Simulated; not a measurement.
# Ba11O12, PBE: a self-consistent calculation at fixed positions

Program: an electronic-structure code (development build), plane waves with its own PAW datasets. The cell is a crystal's, with a point defect. It was generated, and needn't be a real material.

## Input

Lengths are in Å, energies in eV and positions fractional. Keys for the starting density, mixing and convergence are left out.

```yaml
crystal:
  lattice:
    - [0.0, 5.55927355, 5.55927355]
    - [5.55927355, 0.0, 5.55927355]
    - [8.33891033, 8.33891033, 0.0]
  atoms:
    - { symbol: Ba, position: [0.0, 0.0, 0.333333333] }
    - { symbol: Ba, position: [0.0, 0.0, 0.666666667] }
    - { symbol: Ba, position: [0.0, 0.5, 0.0] }
    - { symbol: Ba, position: [0.0, 0.5, 0.333333333] }
    - { symbol: Ba, position: [0.0, 0.5, 0.666666667] }
    - { symbol: Ba, position: [0.5, 0.0, 0.0] }
    - { symbol: Ba, position: [0.5, 0.0, 0.333333333] }
    - { symbol: Ba, position: [0.5, 0.0, 0.666666667] }
    - { symbol: Ba, position: [0.5, 0.5, 0.0] }
    - { symbol: Ba, position: [0.5, 0.5, 0.333333333] }
    - { symbol: Ba, position: [0.5, 0.5, 0.666666667] }
    - { symbol: O, position: [0.25, 0.25, 0.166666667] }
    - { symbol: O, position: [0.25, 0.25, 0.5] }
    - { symbol: O, position: [0.25, 0.25, 0.833333333], spin: 0.3333 }
    - { symbol: O, position: [0.25, 0.75, 0.166666667], spin: 0.3333 }
    - { symbol: O, position: [0.25, 0.75, 0.5] }
    - { symbol: O, position: [0.25, 0.75, 0.833333333], spin: 0.3333 }
    - { symbol: O, position: [0.75, 0.25, 0.166666667], spin: 0.3333 }
    - { symbol: O, position: [0.75, 0.25, 0.5] }
    - { symbol: O, position: [0.75, 0.25, 0.833333333], spin: 0.3333 }
    - { symbol: O, position: [0.75, 0.75, 0.166666667], spin: 0.3333 }
    - { symbol: O, position: [0.75, 0.75, 0.5] }
    - { symbol: O, position: [0.75, 0.75, 0.833333333] }
kpoints:
  mp_grid: { grid: [3, 3, 2], shift: [0.0, 0.0, 0.0] }
magnetization:
  spin_polarized: true
scf:
  occupations: { method: fermi_dirac }
hamiltonian:
  pseudopotentials: { kind: paw }
  xc: pbe
basis:
  ecutwfc: 420
```

## Result

- Free energy: -72277.8770 eV per cell, -3142.5164 eV per atom (its zero depends on the PAW datasets)
- Energy extrapolated to zero smearing: -72277.6072 eV per cell
- Valence electrons: 182
- k-points at the start of the run: 8
- Spin: collinear
- Total spin moment of the cell: about 1.4 μB

Electrons near each atom are the smooth valence density's integral over a sphere (radii in Å: Ba 1.40, O 0.95). The spheres may overlap, only waves up to 11 Å⁻¹ are summed, and the values aren't ionic charges. The spin moments are the program's own, from other spheres that don't overlap.

| Atom | Electrons | Spin moment, μB |
|---|---|---|
| Ba 1 | 7.41 | 0.00 |
| Ba 2 | 7.41 | 0.00 |
| Ba 3 | 7.40 | 0.00 |
| Ba 4 | 7.41 | 0.00 |
| Ba 5 | 7.41 | 0.00 |
| Ba 6 | 7.40 | 0.00 |
| Ba 7 | 7.41 | 0.00 |
| Ba 8 | 7.41 | 0.00 |
| Ba 9 | 7.40 | 0.00 |
| Ba 10 | 7.42 | 0.01 |
| Ba 11 | 7.42 | 0.01 |
| O 12 | 5.57 | 0.01 |
| O 13 | 5.57 | 0.03 |
| O 14 | 5.51 | 0.19 |
| O 15 | 5.51 | 0.20 |
| O 16 | 5.57 | 0.06 |
| O 17 | 5.51 | 0.20 |
| O 18 | 5.51 | 0.20 |
| O 19 | 5.57 | 0.06 |
| O 20 | 5.51 | 0.20 |
| O 21 | 5.51 | 0.19 |
| O 22 | 5.57 | 0.03 |
| O 23 | 5.57 | 0.01 |

Long-wave Fourier components of the smooth valence density, as its integral over the cell times exp(-iG·r), in electrons:

| h k l | d, Å | Re | Im |
|---|---|---|---|
| 0 0 1 | 9.629 | -8.65 | 0.00 |
| 1 1 1 | 6.809 | -7.67 | 0.00 |
| 1 0 1 | 6.419 | -7.45 | 0.00 |
| 0 1 1 | 6.419 | -7.45 | 0.00 |
| 1 0 0 | 6.419 | -7.46 | 0.00 |
| 0 1 0 | 6.419 | -7.46 | 0.00 |
| 1 1 2 | 5.559 | -6.85 | 0.00 |
| 1 1 0 | 5.559 | -6.87 | 0.00 |
| 0 0 2 | 4.814 | -6.14 | 0.00 |
| 1 0 2 | 4.671 | -6.00 | 0.00 |
| 0 1 2 | 4.671 | -6.00 | 0.00 |
| 0 1 -1 | 4.671 | -5.96 | 0.00 |
| 1 0 -1 | 4.671 | -5.96 | 0.00 |
| 1 1 3 | 3.931 | -4.99 | 0.00 |

This state isn't known to be the ground state.
